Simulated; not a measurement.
# ClBi2O4Yb, PBE: a self-consistent calculation at fixed positions

Program: an electronic-structure code (development build), plane waves with its own PAW datasets. The cell is strained, with displaced atoms. It was generated, and needn't be a real material.

## Input

Lengths are in Å, energies in eV and positions fractional. Keys for the starting density, mixing and convergence are left out.

```yaml
crystal:
  lattice:
    - [3.831511, -0.028398, -0.033104]
    - [-0.028398, 3.733805, -0.142407]
    - [-0.076604, -0.329533, 8.93658]
  atoms:
    - { symbol: Cl, position: [0.0022, 0.00032, 0.497689] }
    - { symbol: Bi, position: [0.48159, 0.547105, 0.71097] }
    - { symbol: Bi, position: [0.54158, 0.538864, 0.281807] }
    - { symbol: O, position: [0.504846, 0.042638, 0.867713] }
    - { symbol: O, position: [0.014017, 0.547405, 0.85562] }
    - { symbol: O, position: [0.484145, 0.012285, 0.115782] }
    - { symbol: O, position: [0.029358, 0.491036, 0.146204] }
    - { symbol: Yb, position: [0.974825, 0.021276, 0.003682] }
kpoints:
  mp_grid: { grid: [5, 5, 2], shift: [0.5, 0.5, 0.0] }
magnetization:
  spin_polarized: true
scf:
  occupations: { method: fermi_dirac }
hamiltonian:
  pseudopotentials: { kind: paw }
  xc: pbe
basis:
  ecutwfc: 420
```

## Result

- Free energy: -41940.0768 eV per cell, -5242.5096 eV per atom (its zero depends on the PAW datasets)
- Energy extrapolated to zero smearing: -41940.0149 eV per cell
- Valence electrons: 85
- k-points at the start of the run: 26
- Spin: collinear
- Total spin moment of the cell: about 1.0 μB

Electrons near each atom are the smooth valence density's integral over a sphere (radii in Å: Cl 1.28, Bi 1.40, O 0.95, Yb 1.40). The spheres may overlap, only waves up to 11 Å⁻¹ are summed, and the values aren't ionic charges. The spin moments are the program's own, from other spheres that don't overlap.

| Atom | Electrons | Spin moment, μB |
|---|---|---|
| Cl 1 | 6.21 | 0.00 |
| Bi 2 | 12.67 | 0.00 |
| Bi 3 | 12.66 | 0.00 |
| O 4 | 5.67 | 0.05 |
| O 5 | 5.68 | 0.04 |
| O 6 | 5.68 | 0.04 |
| O 7 | 5.71 | 0.03 |
| Yb 8 | 22.45 | 0.83 |

Long-wave Fourier components of the smooth valence density, as its integral over the cell times exp(-iG·r), in electrons:

| h k l | d, Å | Re | Im |
|---|---|---|---|
| 0 0 1 | 8.916 | 25.7 | -0.34 |
| 0 0 2 | 4.458 | 2.91 | -1.57 |
| 1 0 0 | 3.831 | 3.91 | 2.50 |
| 0 1 0 | 3.726 | 4.41 | 2.07 |
| 1 0 -1 | 3.543 | 13.8 | 2.55 |
| 0 1 -1 | 3.533 | 19.5 | -4.09 |
| 1 0 1 | 3.497 | 18.8 | 0.57 |
| 0 1 1 | 3.349 | 16.9 | -3.62 |
| 0 0 3 | 2.972 | 7.87 | -1.45 |
| 0 1 -2 | 2.971 | 35.8 | -5.99 |
| 1 0 -2 | 2.932 | 32.5 | 1.56 |
| 1 0 2 | 2.880 | 28.0 | 1.82 |
| 0 1 2 | 2.759 | 32.6 | -5.70 |
| 1 -1 0 | 2.692 | 14.6 | 5.43 |

This state isn't known to be the ground state.
